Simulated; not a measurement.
# Cr2Mn2F10, r2SCAN: a self-consistent calculation at fixed positions

Program: an electronic-structure code (development build), plane waves with its own PAW datasets. The cell is a slab in vacuum. It was generated, and needn't be a real material.

## Input

Lengths are in Å, energies in eV and positions fractional. Keys for the starting density, mixing and convergence are left out.

```yaml
crystal:
  lattice:
    - [7.497172, 0.0, 0.0]
    - [-0.589347, 5.349286, 0.0]
    - [0.0, 0.0, 21.30731258]
  atoms:
    - { symbol: Cr, position: [0.188933, 0.269838, 0.53395912] }
    - { symbol: Cr, position: [0.542316, 0.090623, 0.41410705] }
    - { symbol: Mn, position: [0.538198, 0.84541, 0.60107592] }
    - { symbol: Mn, position: [0.898033, 0.711613, 0.48387812] }
    - { symbol: F, position: [0.351097, 0.218878, 0.45814664] }
    - { symbol: F, position: [0.76976, 0.934869, 0.39892408] }
    - { symbol: F, position: [0.076389, 0.505861, 0.48647191] }
    - { symbol: F, position: [0.787401, 0.585769, 0.56610211] }
    - { symbol: F, position: [0.292732, 0.06363, 0.58351847] }
    - { symbol: F, position: [0.639369, 0.939831, 0.50348916] }
    - { symbol: F, position: [0.351212, 0.547693, 0.57129533] }
    - { symbol: F, position: [0.43716, 0.748837, 0.41172773] }
    - { symbol: F, position: [0.054536, 0.020707, 0.50038097] }
    - { symbol: F, position: [0.680057, 0.403841, 0.44919939] }
kpoints:
  mp_grid: { grid: [3, 4, 1], shift: [0.5, 0.0, 0.0] }
magnetization:
  spin_polarized: false
scf:
  occupations: { method: fermi_dirac, width: 0.0179 }
  lower_state_search: "off"
hamiltonian:
  pseudopotentials: { kind: paw }
  xc: r2scan
efield:
  axis: 3
  dipole_correction: true
  amplitude: 0.251
basis:
  ecutwfc: 500
```

## Result

- Free energy: -22661.1816 eV per cell, -1618.6558 eV per atom (its zero depends on the PAW datasets)
- Energy extrapolated to zero smearing: -22661.1654 eV per cell
- Valence electrons: 128
- k-points at the start of the run: 7
- Spin: not polarised

Electrons near each atom are the smooth valence density's integral over a sphere (radii in Å: Cr 1.40, Mn 1.40, F 0.96). The spheres may overlap, only waves up to 11 Å⁻¹ are summed, and the values aren't ionic charges.

| Atom | Electrons |
|---|---|
| Cr 1 | 14.39 |
| Cr 2 | 13.30 |
| Mn 3 | 13.69 |
| Mn 4 | 14.36 |
| F 5 | 6.72 |
| F 6 | 6.67 |
| F 7 | 6.78 |
| F 8 | 6.65 |
| F 9 | 6.75 |
| F 10 | 6.65 |
| F 11 | 6.70 |
| F 12 | 6.64 |
| F 13 | 6.80 |
| F 14 | 6.66 |

Long-wave Fourier components of the smooth valence density, as its integral over the cell times exp(-iG·r), in electrons:

| h k l | d, Å | Re | Im |
|---|---|---|---|
| 0 0 1 | 21.307 | -117 | 0.05 |
| 0 0 2 | 10.654 | 86.6 | 0.26 |
| 1 0 0 | 7.452 | -18.4 | 2.39 |
| 0 0 3 | 7.102 | -47.7 | -1.12 |
| 1 0 1 | 7.034 | 21.5 | -0.92 |
| 1 0 -1 | 7.034 | 3.85 | -1.71 |
| 1 0 2 | 6.106 | -13.1 | -2.81 |
| 1 0 -2 | 6.106 | 17.5 | 0.23 |
| 0 1 0 | 5.349 | 14.5 | 8.92 |
| 0 0 4 | 5.327 | 12.1 | 2.42 |
| 0 1 1 | 5.188 | -15.5 | -10.9 |
| 0 1 -1 | 5.188 | -6.55 | -2.39 |
| 1 0 3 | 5.141 | -2.69 | 7.40 |
| 1 0 -3 | 5.141 | -38.5 | 0.41 |

This state isn't known to be the ground state.
